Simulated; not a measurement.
# MgAlF5, PBEsol: a self-consistent calculation at fixed positions

Program: an electronic-structure code (development build), plane waves with its own PAW datasets. The cell is a known structure type with other elements put in, at an estimated volume, with no exact symmetry. It was generated, and needn't be a real material.

## Input

Lengths are in Å, energies in eV and positions fractional. Keys for the starting density, mixing and convergence are left out.

```yaml
crystal:
  lattice:
    - [-0.01263286, -0.03749753, 3.51529959]
    - [3.46787459, -3.02686353, 1.77709416]
    - [3.49471055, 3.04372302, -1.80300799]
  atoms:
    - { symbol: Mg, position: [0.033219, 0.990065, 0.026763] }
    - { symbol: Al, position: [0.980183, 0.498714, 0.49903] }
    - { symbol: F, position: [0.97593, 0.757502, 0.734026] }
    - { symbol: F, position: [0.990884, 0.265834, 0.253419] }
    - { symbol: F, position: [0.520125, 0.485453, 0.526652] }
    - { symbol: F, position: [0.727352, 0.790363, 0.201107] }
    - { symbol: F, position: [0.28074, 0.232649, 0.815839] }
kpoints:
  mp_grid: { grid: [6, 4, 4], shift: [0.5, 0.5, 0.5] }
magnetization:
  spin_polarized: false
scf:
  occupations: { method: fermi_dirac }
  lower_state_search: "off"
hamiltonian:
  pseudopotentials: { kind: paw }
  xc: pbesol
basis:
  ecutwfc: 420
```

## Result

- Free energy: -6448.7551 eV per cell, -921.2507 eV per atom (its zero depends on the PAW datasets)
- Energy extrapolated to zero smearing: -6448.7551 eV per cell
- Valence electrons: 48
- k-points at the start of the run: 48
- Spin: not polarised

Electrons near each atom are the smooth valence density's integral over a sphere (radii in Å: Mg 1.40, Al 1.40, F 0.96). The spheres may overlap, only waves up to 11 Å⁻¹ are summed, and the values aren't ionic charges.

| Atom | Electrons |
|---|---|
| Mg 1 | 10.08 |
| Al 2 | 6.03 |
| F 3 | 6.84 |
| F 4 | 6.87 |
| F 5 | 6.86 |
| F 6 | 6.80 |
| F 7 | 6.79 |

Long-wave Fourier components of the smooth valence density, as its integral over the cell times exp(-iG·r), in electrons:

| h k l | d, Å | Re | Im |
|---|---|---|---|
| 0 0 1 | 4.569 | 4.24 | -0.51 |
| 0 1 0 | 4.548 | 2.52 | -0.26 |
| 0 1 1 | 3.481 | 13.6 | -2.28 |
| 1 0 -1 | 3.147 | 1.04 | -0.46 |
| 1 1 0 | 3.128 | 0.16 | -0.24 |
| 1 1 -1 | 3.065 | 9.14 | -0.42 |
| 0 1 -1 | 3.016 | 14.2 | 1.96 |
| 1 0 0 | 3.009 | 11.0 | 0.49 |
| 1 0 -2 | 2.311 | -12.3 | -0.75 |
| 1 2 0 | 2.291 | -9.18 | -0.08 |
| 0 0 2 | 2.285 | -5.64 | -3.55 |
| 1 -1 -1 | 2.281 | -7.26 | -1.64 |
| 0 2 0 | 2.274 | -6.72 | 4.16 |
| 1 1 1 | 2.272 | -10.5 | -1.18 |

This state isn't known to be the ground state.
